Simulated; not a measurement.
# F2Sr2Se2Cu2, PBE +U: a self-consistent calculation at fixed positions

Program: an electronic-structure code (development build), plane waves with its own PAW datasets. The cell matches entry 1528748 of the Crystallography Open Database, at 1.000 times its volume per atom.

## Input

Lengths are in Å, energies in eV and positions fractional. Keys for the starting density, mixing and convergence are left out.

```yaml
crystal:
  lattice:
    - [4.06250017, 0.0, 0.0]
    - [0.0, 4.06250017, 0.0]
    - [0.0, 0.0, 8.84091225]
  atoms:
    - { symbol: F, position: [0.25, 0.75, 0.5] }
    - { symbol: F, position: [0.75, 0.25, 0.5] }
    - { symbol: Sr, position: [0.25, 0.25, 0.1601] }
    - { symbol: Sr, position: [0.75, 0.75, 0.8399] }
    - { symbol: Se, position: [0.25, 0.25, 0.6708] }
    - { symbol: Se, position: [0.75, 0.75, 0.3292] }
    - { symbol: Cu, position: [0.25, 0.75, 0.0], spin: 1.0 }
    - { symbol: Cu, position: [0.75, 0.25, 0.0], spin: -1.0 }
kpoints:
  mp_grid: { grid: [5, 5, 2], shift: [0.5, 0.5, 0.5] }
magnetization:
  spin_polarized: true
scf:
  occupations: { method: fermi_dirac, width: 0.0144 }
hamiltonian:
  pseudopotentials: { kind: paw }
  xc: pbe
  hubbard:
    projectors: all-electron-ortho-atomic
    sites: [{ species: Cu, l: d, u_eff: 2.88 }]
basis:
  ecutwfc: 420
```

## Result

- Free energy: -32885.7698 eV per cell, -4110.7212 eV per atom (its zero depends on the PAW datasets)
- Energy extrapolated to zero smearing: -32885.7679 eV per cell
- Valence electrons: 104
- k-points at the start of the run: 6
- Spin: collinear
- Total spin moment of the cell: about 0.0 μB

Electrons near each atom are the smooth valence density's integral over a sphere (radii in Å: F 0.96, Sr 1.40, Se 1.40, Cu 1.40). The spheres may overlap, only waves up to 11 Å⁻¹ are summed, and the values aren't ionic charges. The spin moments are the program's own, from other spheres that don't overlap.

| Atom | Electrons | Spin moment, μB |
|---|---|---|
| F 1 | 6.56 | -0.05 |
| F 2 | 6.56 | 0.05 |
| Sr 3 | 8.42 | 0.00 |
| Sr 4 | 8.42 | 0.00 |
| Se 5 | 14.62 | 0.00 |
| Se 6 | 14.62 | 0.00 |
| Cu 7 | 18.72 | 0.00 |
| Cu 8 | 18.72 | 0.00 |

Long-wave Fourier components of the smooth valence density, as its integral over the cell times exp(-iG·r), in electrons:

| h k l | d, Å | Re | Im |
|---|---|---|---|
| 0 0 1 | 8.841 | 18.1 | 0.00 |
| 0 0 2 | 4.420 | 25.8 | 0.00 |
| 0 1 1 | 3.691 | 11.7 | 0.00 |
| 0 1 -1 | 3.691 | -11.7 | 0.00 |
| 1 0 1 | 3.691 | 11.7 | 0.00 |
| 1 0 -1 | 3.691 | -11.7 | 0.00 |
| 0 1 2 | 2.991 | -26.3 | 0.00 |
| 0 1 -2 | 2.991 | 26.3 | 0.00 |
| 1 0 2 | 2.991 | -26.3 | 0.00 |
| 1 0 -2 | 2.991 | 26.3 | 0.00 |
| 0 0 3 | 2.947 | 30.4 | 0.00 |
| 1 1 0 | 2.873 | 9.64 | 0.00 |
| 1 -1 0 | 2.873 | -9.64 | 0.00 |
| 1 1 1 | 2.732 | 22.7 | 0.00 |

This state isn't known to be the ground state.
